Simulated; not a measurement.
# Cs2Y2Cd2Se5S, r2SCAN: a self-consistent calculation at fixed positions

Program: an electronic-structure code (development build), plane waves with its own PAW datasets. The cell is a crystal's, with a point defect. It was generated, and needn't be a real material.

## Input

Lengths are in Å, energies in eV and positions fractional. Keys for the starting density, mixing and convergence are left out.

```yaml
crystal:
  lattice:
    - [4.242627, 0.000642, -0.024845]
    - [2.120116, -7.840067, 0.037504]
    - [0.064853, 0.069837, -11.052943]
  atoms:
    - { symbol: Cs, position: [0.7399, 0.510073, 0.747072] }
    - { symbol: Cs, position: [0.22641, 0.470313, 0.2426] }
    - { symbol: "Y", position: [0.991825, 0.963713, 0.006148] }
    - { symbol: "Y", position: [0.974549, 0.99916, 0.509056] }
    - { symbol: Cd, position: [0.447468, 0.064137, 0.75207] }
    - { symbol: Cd, position: [0.526051, 0.909799, 0.250108] }
    - { symbol: Se, position: [0.382324, 0.225931, 0.934816] }
    - { symbol: Se, position: [0.602985, 0.769482, 0.469563] }
    - { symbol: Se, position: [0.578037, 0.785353, 0.047268] }
    - { symbol: Se, position: [0.393545, 0.239543, 0.545337] }
    - { symbol: Se, position: [0.023652, 0.892647, 0.743495] }
    - { symbol: S, position: [0.936965, 0.11527, 0.24173] }
kpoints:
  mp_grid: { grid: [5, 3, 2], shift: [0.0, 0.5, 0.5] }
magnetization:
  spin_polarized: false
scf:
  occupations: { method: fermi_dirac }
  lower_state_search: "off"
hamiltonian:
  pseudopotentials: { kind: paw }
  xc: r2scan
basis:
  ecutwfc: 500
```

## Result

- Free energy: -63941.9650 eV per cell, -5328.4971 eV per atom (its zero depends on the PAW datasets)
- Energy extrapolated to zero smearing: -63941.9650 eV per cell
- Valence electrons: 166
- k-points at the start of the run: 15
- Spin: not polarised

Electrons near each atom are the smooth valence density's integral over a sphere (radii in Å: Cs 1.40, Y 1.40, Cd 1.40, Se 1.40, S 1.32). The spheres may overlap, only waves up to 11 Å⁻¹ are summed, and the values aren't ionic charges.

| Atom | Electrons |
|---|---|
| Cs 1 | 6.71 |
| Cs 2 | 6.67 |
| Y 3 | 8.88 |
| Y 4 | 8.81 |
| Cd 5 | 19.03 |
| Cd 6 | 18.82 |
| Se 7 | 15.18 |
| Se 8 | 15.13 |
| Se 9 | 15.37 |
| Se 10 | 15.13 |
| Se 11 | 15.30 |
| S 12 | 5.32 |

Long-wave Fourier components of the smooth valence density, as its integral over the cell times exp(-iG·r), in electrons:

| h k l | d, Å | Re | Im |
|---|---|---|---|
| 0 0 1 | 11.052 | -0.96 | 13.1 |
| 0 1 0 | 7.840 | 61.2 | 9.35 |
| 0 1 -1 | 6.433 | -17.5 | -7.57 |
| 0 1 1 | 6.356 | 21.4 | 10.1 |
| 0 0 2 | 5.526 | -2.79 | -3.48 |
| 0 1 -2 | 4.544 | -16.9 | -1.14 |
| 0 1 2 | 4.490 | -6.09 | -4.30 |
| 1 0 0 | 4.095 | -41.5 | -4.27 |
| 1 1 0 | 4.095 | -39.7 | 1.63 |
| 0 2 0 | 3.920 | -6.43 | 18.6 |
| 1 0 1 | 3.859 | 10.5 | 4.48 |
| 1 1 1 | 3.850 | -17.2 | 4.25 |
| 1 1 -1 | 3.830 | 15.5 | -6.80 |
| 1 0 -1 | 3.822 | -10.9 | -10.4 |

This state isn't known to be the ground state.
